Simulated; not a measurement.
# Cs4Ni4Y4, a composed functional: a self-consistent calculation at fixed positions

Program: an electronic-structure code (development build), plane waves with its own PAW datasets. The cell is a known structure type with other elements put in, at an estimated volume. It was generated, and needn't be a real material.

## Input

Lengths are in Å, energies in eV and positions fractional. Keys for the starting density, mixing and convergence are left out.

```yaml
crystal:
  lattice:
    - [7.951646, 0.0, 0.0]
    - [0.0, 4.957102, 0.0]
    - [0.0, 0.0, 8.553453]
  atoms:
    - { symbol: Cs, position: [0.301, 0.25, 0.41] }
    - { symbol: Cs, position: [0.199, 0.75, 0.91] }
    - { symbol: Cs, position: [0.801, 0.25, 0.09] }
    - { symbol: Cs, position: [0.699, 0.75, 0.59] }
    - { symbol: Ni, position: [0.199, 0.25, 0.09] }
    - { symbol: Ni, position: [0.301, 0.75, 0.59] }
    - { symbol: Ni, position: [0.699, 0.25, 0.41] }
    - { symbol: Ni, position: [0.801, 0.75, 0.91] }
    - { symbol: "Y", position: [0.0, 0.25, 0.7] }
    - { symbol: "Y", position: [0.5, 0.75, 0.2] }
    - { symbol: "Y", position: [0.5, 0.25, 0.8] }
    - { symbol: "Y", position: [0.0, 0.75, 0.3] }
kpoints:
  mp_grid: { grid: [3, 4, 2], shift: [0.5, 0.5, 0.5] }
magnetization:
  spin_polarized: false
scf:
  occupations: { method: fermi_dirac }
  lower_state_search: "off"
hamiltonian:
  pseudopotentials: { kind: paw }
  xc: { exchange: { b88: 0.64, pbe: 0.36 }, correlation: lda }
basis:
  ecutwfc: 420
```

## Result

- Free energy: -62090.4376 eV per cell, -5174.2031 eV per atom (its zero depends on the PAW datasets)
- Energy extrapolated to zero smearing: -62090.2010 eV per cell
- Valence electrons: 152
- k-points at the start of the run: 4
- Spin: not polarised

Electrons near each atom are the smooth valence density's integral over a sphere (radii in Å: Cs 1.40, Ni 1.38, Y 1.40). The spheres may overlap, only waves up to 11 Å⁻¹ are summed, and the values aren't ionic charges.

| Atom | Electrons |
|---|---|
| Cs 1 | 6.80 |
| Cs 2 | 6.80 |
| Cs 3 | 6.80 |
| Cs 4 | 6.80 |
| Ni 5 | 17.39 |
| Ni 6 | 17.39 |
| Ni 7 | 17.39 |
| Ni 8 | 17.39 |
| Y 9 | 8.80 |
| Y 10 | 8.80 |
| Y 11 | 8.80 |
| Y 12 | 8.80 |

Long-wave Fourier components of the smooth valence density, as its integral over the cell times exp(-iG·r), in electrons:

| h k l | d, Å | Re | Im |
|---|---|---|---|
| 1 0 1 | 5.824 | 13.9 | 0.00 |
| 1 0 -1 | 5.824 | 13.9 | 0.00 |
| 0 1 1 | 4.289 | -17.0 | 0.00 |
| 0 1 -1 | 4.289 | 17.0 | 0.00 |
| 0 0 2 | 4.277 | 12.0 | 0.00 |
| 2 0 0 | 3.976 | -36.7 | 0.00 |
| 1 1 1 | 3.775 | -34.5 | 0.00 |
| 1 1 -1 | 3.775 | -34.5 | 0.00 |
| 1 -1 1 | 3.775 | 34.5 | 0.00 |
| 1 -1 -1 | 3.775 | 34.5 | 0.00 |
| 1 0 2 | 3.767 | -37.0 | 0.00 |
| 1 0 -2 | 3.767 | 37.0 | 0.00 |
| 2 0 1 | 3.605 | -13.8 | 0.00 |
| 2 0 -1 | 3.605 | 13.8 | 0.00 |

This state isn't known to be the ground state.
